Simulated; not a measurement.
# PtHf2, HSE06: a self-consistent calculation at fixed positions

Program: an electronic-structure code (development build), plane waves with its own PAW datasets. The cell is a known structure type with other elements put in, at an estimated volume. It was generated, and needn't be a real material.

## Input

Lengths are in Å, energies in eV and positions fractional. Keys for the starting density, mixing and convergence are left out.

```yaml
crystal:
  lattice:
    - [0.0, 3.286075, 0.0]
    - [3.286075, 0.0, 0.0]
    - [1.643037, 1.643037, -5.590168]
  atoms:
    - { symbol: Pt, position: [0.0, 0.0, 0.0] }
    - { symbol: Hf, position: [0.33, 0.33, 0.34] }
    - { symbol: Hf, position: [0.67, 0.67, 0.66] }
kpoints:
  mp_grid: { grid: [4, 4, 2], shift: [0, 0, 0] }
magnetization:
  spin_polarized: false
scf:
  occupations: { method: methfessel_paxton, width: 0.0994 }
hamiltonian:
  pseudopotentials: { kind: paw }
  xc: hse06
basis:
  ecutwfc: 420
```

## Result

The hybrid ran on the mesh above. Its free energy and density were then corrected to a 6×6×3 mesh, by adding the change that a PBE run showed between the two meshes.

- Free energy: -43970.3051 eV per cell, -14656.7684 eV per atom (its zero depends on the PAW datasets)
- Valence electrons: 70
- k-points at the start of the run: 14
- Spin: not polarised

Electrons near each atom are the smooth valence density's integral over a sphere (radii in Å: Pt 1.40, Hf 1.40). The spheres may overlap, only waves up to 11 Å⁻¹ are summed, and the values aren't ionic charges.

| Atom | Electrons |
|---|---|
| Pt 1 | 16.97 |
| Hf 2 | 23.98 |
| Hf 3 | 23.98 |

Long-wave Fourier components of the smooth valence density, as the integral over the cell of the density times exp(-iG·r), in electrons:

| h k l | d, Å | Re | Im |
|---|---|---|---|
| 0 0 1 | 5.590 | -8.97 | 0.00 |
| 0 1 0 | 3.153 | -5.80 | 0.00 |
| 1 0 0 | 3.153 | -5.80 | 0.00 |
| 0 1 1 | 3.153 | -5.81 | 0.00 |
| 1 0 1 | 3.153 | -5.81 | 0.00 |
| 0 0 2 | 2.795 | -3.75 | 0.00 |
| 0 1 -1 | 2.465 | 38.5 | 0.00 |
| 1 0 -1 | 2.465 | 38.5 | 0.00 |
| 0 1 2 | 2.465 | 38.5 | 0.00 |
| 1 0 2 | 2.465 | 38.5 | 0.00 |
| 1 1 1 | 2.324 | 36.3 | 0.00 |
| 1 -1 0 | 2.324 | 36.3 | 0.00 |
| 1 1 0 | 2.146 | -6.80 | 0.00 |
| 1 1 2 | 2.146 | -6.81 | 0.00 |

This state isn't known to be the ground state.
